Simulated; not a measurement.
# H2Cl2Er2, r2SCAN: a self-consistent calculation at fixed positions

Program: an electronic-structure code (development build), plane waves with its own PAW datasets. The cell is disordered. It was generated, and needn't be a real material.

## Input

Lengths are in Å, energies in eV and positions fractional. Keys for the starting density, mixing and convergence are left out.

```yaml
crystal:
  lattice:
    - [4.589209, -0.096672, -4.044688]
    - [-0.62432, 5.162883, 1.047137]
    - [1.473075, -0.757187, 3.755263]
  atoms:
    - { symbol: H, position: [0.772492, 0.263414, 0.856443] }
    - { symbol: H, position: [0.973947, 0.950666, 0.961721] }
    - { symbol: Cl, position: [0.472325, 0.126141, 0.466552] }
    - { symbol: Cl, position: [0.956185, 0.167569, 0.340783] }
    - { symbol: Er, position: [0.771408, 0.628723, 0.292616] }
    - { symbol: Er, position: [0.202123, 0.523166, 0.988004] }
kpoints:
  mp_grid: { grid: [3, 4, 5], shift: [0.0, 0.0, 0.5] }
magnetization:
  spin_polarized: false
scf:
  occupations: { method: fermi_dirac }
  lower_state_search: standard
hamiltonian:
  pseudopotentials: { kind: paw }
  xc: r2scan
basis:
  ecutwfc: 500
```

## Result

- Free energy: -26394.3875 eV per cell, -4399.0646 eV per atom (its zero depends on the PAW datasets)
- Energy extrapolated to zero smearing: -26394.0221 eV per cell
- Valence electrons: 60
- k-points at the start of the run: 31
- Spin: not polarised

Electrons near each atom are the smooth valence density's integral over a sphere (radii in Å: H 0.66, Cl 1.28, Er 1.40). The spheres may overlap, only waves up to 11 Å⁻¹ are summed, and the values aren't ionic charges.

| Atom | Electrons |
|---|---|
| H 1 | 0.55 |
| H 2 | 0.57 |
| Cl 3 | 6.18 |
| Cl 4 | 6.31 |
| Er 5 | 19.95 |
| Er 6 | 19.96 |

Long-wave Fourier components of the smooth valence density, as its integral over the cell times exp(-iG·r), in electrons:

| h k l | d, Å | Re | Im |
|---|---|---|---|
| 1 0 0 | 5.566 | 9.16 | 2.35 |
| 0 1 0 | 5.114 | -23.6 | 6.66 |
| 1 -1 0 | 4.384 | 1.66 | 2.59 |
| 1 0 -1 | 3.858 | -9.98 | -15.3 |
| 0 0 1 | 3.838 | 6.50 | -18.7 |
| 1 1 0 | 3.352 | -14.2 | 5.87 |
| 0 1 -1 | 3.281 | -23.1 | -3.20 |
| 1 -1 -1 | 3.160 | 2.76 | 27.8 |
| 1 1 -1 | 3.006 | 14.3 | 5.91 |
| 0 1 1 | 2.894 | -6.91 | 9.87 |
| 2 0 0 | 2.783 | -19.0 | -0.93 |
| 2 -1 0 | 2.769 | 23.7 | 21.7 |
| 2 0 -1 | 2.763 | -17.3 | -19.2 |
| 1 0 1 | 2.740 | 19.8 | -19.0 |

This state isn't known to be the ground state.
